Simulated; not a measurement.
# Ti4O6, a composed functional: a self-consistent calculation at fixed positions

Program: an electronic-structure code (development build), plane waves with its own PAW datasets. The cell matches entry 1010582 of the Crystallography Open Database, at 1.000 times its volume per atom.

## Input

Lengths are in Å, energies in eV and positions fractional. Keys for the starting density, mixing and convergence are left out.

```yaml
crystal:
  lattice:
    - [5.42, 0.0, 0.0]
    - [2.96542, 4.53682, 0.0]
    - [2.96542, 1.6044, 4.24365]
  atoms:
    - { symbol: Ti, position: [0.1, 0.1, 0.1] }
    - { symbol: Ti, position: [0.4, 0.4, 0.4] }
    - { symbol: Ti, position: [0.9, 0.9, 0.9] }
    - { symbol: Ti, position: [0.6, 0.6, 0.6] }
    - { symbol: O, position: [0.7, 0.8, 0.25] }
    - { symbol: O, position: [0.25, 0.7, 0.8] }
    - { symbol: O, position: [0.8, 0.25, 0.7] }
    - { symbol: O, position: [0.3, 0.2, 0.75] }
    - { symbol: O, position: [0.75, 0.3, 0.2] }
    - { symbol: O, position: [0.2, 0.75, 0.3] }
kpoints:
  mp_grid: { grid: [3, 3, 3], shift: [0, 0, 0] }
magnetization:
  spin_polarized: false
scf:
  occupations: { method: fermi_dirac, width: 0.0368 }
hamiltonian:
  pseudopotentials: { kind: paw }
  xc: { exchange: pbesol, correlation: pbesol, exx: { coeff: 0.265 } }
basis:
  ecutwfc: 420
```

## Result

The hybrid ran on the mesh above. Its free energy and density were then corrected to a 4×4×4 mesh, by adding the change that a PBEsol run showed between the two meshes.

- Free energy: -13288.1663 eV per cell, -1328.8166 eV per atom (its zero depends on the PAW datasets)
- Valence electrons: 84
- k-points at the start of the run: 6
- Spin: not polarised

Electrons near each atom are the smooth valence density's integral over a sphere (radii in Å: Ti 1.40, O 0.95). The spheres may overlap, only waves up to 11 Å⁻¹ are summed, and the values aren't ionic charges.

| Atom | Electrons |
|---|---|
| Ti 1 | 15.60 |
| Ti 2 | 15.60 |
| Ti 3 | 15.60 |
| Ti 4 | 15.60 |
| O 5 | 6.41 |
| O 6 | 6.41 |
| O 7 | 6.41 |
| O 8 | 6.41 |
| O 9 | 6.41 |
| O 10 | 6.41 |

Long-wave Fourier components of the smooth valence density, as its integral over the cell times exp(-iG·r), in electrons:

| h k l | d, Å | Re | Im |
|---|---|---|---|
| 0 1 1 | 3.732 | 19.7 | 0.00 |
| 1 0 1 | 3.732 | 19.7 | 0.00 |
| 1 1 0 | 3.732 | 19.7 | 0.00 |
| 1 1 2 | 2.704 | -29.1 | 0.00 |
| 1 2 1 | 2.704 | -29.1 | 0.00 |
| 2 1 1 | 2.704 | -29.1 | 0.00 |
| 0 1 -1 | 2.579 | 17.1 | 0.00 |
| 1 0 -1 | 2.579 | 17.1 | 0.00 |
| 1 -1 0 | 2.579 | 17.1 | 0.00 |
| 2 2 2 | 2.264 | -40.2 | 0.00 |
| 0 2 1 | 2.241 | 8.67 | 0.00 |
| 1 0 2 | 2.241 | 8.67 | 0.00 |
| 0 1 2 | 2.241 | -8.67 | 0.00 |
| 1 2 0 | 2.241 | -8.67 | 0.00 |

This state isn't known to be the ground state.
